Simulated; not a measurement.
# Bi2In2F8, a composed functional: a self-consistent calculation at fixed positions

Program: an electronic-structure code (development build), plane waves with its own PAW datasets. The cell is a known structure type with other elements put in, at an estimated volume. It was generated, and needn't be a real material.

## Input

Lengths are in Å, energies in eV and positions fractional. Keys for the starting density, mixing and convergence are left out.

```yaml
crystal:
  lattice:
    - [0.0, 5.074856, 0.0]
    - [5.671348, 0.0, 0.0]
    - [-1.650493, 2.537428, -6.035328]
  atoms:
    - { symbol: Bi, position: [0.7625, 0.75, 0.5] }
    - { symbol: Bi, position: [0.2375, 0.25, 0.5] }
    - { symbol: In, position: [0.0, 0.0, 0.0] }
    - { symbol: In, position: [0.5, 0.5, 0.0] }
    - { symbol: F, position: [0.996, 0.966, 0.69] }
    - { symbol: F, position: [0.186, 0.534, 0.31] }
    - { symbol: F, position: [0.004, 0.034, 0.31] }
    - { symbol: F, position: [0.814, 0.466, 0.69] }
    - { symbol: F, position: [0.354, 0.178, 0.876] }
    - { symbol: F, position: [0.73, 0.322, 0.124] }
    - { symbol: F, position: [0.646, 0.822, 0.124] }
    - { symbol: F, position: [0.27, 0.678, 0.876] }
kpoints:
  mp_grid: { grid: [4, 4, 3], shift: [0.5, 0.5, 0.0] }
magnetization:
  spin_polarized: false
scf:
  occupations: { method: methfessel_paxton, width: 0.1664 }
  lower_state_search: "off"
hamiltonian:
  pseudopotentials: { kind: paw }
  xc: { exchange: r2scan, correlation: pbe }
basis:
  ecutwfc: 500
```

## Result

- Free energy: -42518.9897 eV per cell, -3543.2491 eV per atom (its zero depends on the PAW datasets)
- Energy extrapolated to zero smearing: -42518.9906 eV per cell
- Valence electrons: 112
- k-points at the start of the run: 24
- Spin: not polarised

Electrons near each atom are the smooth valence density's integral over a sphere (radii in Å: Bi 1.40, In 1.40, F 0.96). The spheres may overlap, only waves up to 11 Å⁻¹ are summed, and the values aren't ionic charges.

| Atom | Electrons |
|---|---|
| Bi 1 | 12.69 |
| Bi 2 | 12.69 |
| In 3 | 11.77 |
| In 4 | 11.77 |
| F 5 | 6.81 |
| F 6 | 6.81 |
| F 7 | 6.81 |
| F 8 | 6.81 |
| F 9 | 6.80 |
| F 10 | 6.80 |
| F 11 | 6.80 |
| F 12 | 6.80 |

Long-wave Fourier components of the smooth valence density, as its integral over the cell times exp(-iG·r), in electrons:

| h k l | d, Å | Re | Im |
|---|---|---|---|
| 0 0 1 | 6.035 | 6.10 | 0.00 |
| 1 0 0 | 4.678 | 9.76 | 0.00 |
| 1 0 1 | 4.678 | -9.76 | 0.00 |
| 1 1 0 | 3.750 | 7.46 | 0.00 |
| 1 -1 1 | 3.750 | 7.46 | 0.00 |
| 1 1 1 | 3.388 | 34.0 | 0.00 |
| 1 -1 0 | 3.388 | 34.0 | 0.00 |
| 1 0 2 | 3.153 | 17.0 | 0.00 |
| 1 0 -1 | 3.153 | -17.0 | 0.00 |
| 0 0 2 | 3.018 | 15.3 | 0.00 |
| 1 1 -1 | 3.014 | 23.9 | 0.00 |
| 1 -1 2 | 3.014 | 23.9 | 0.00 |
| 0 2 -1 | 2.783 | 8.52 | 0.00 |
| 0 2 0 | 2.735 | 6.05 | 0.00 |

This state isn't known to be the ground state.
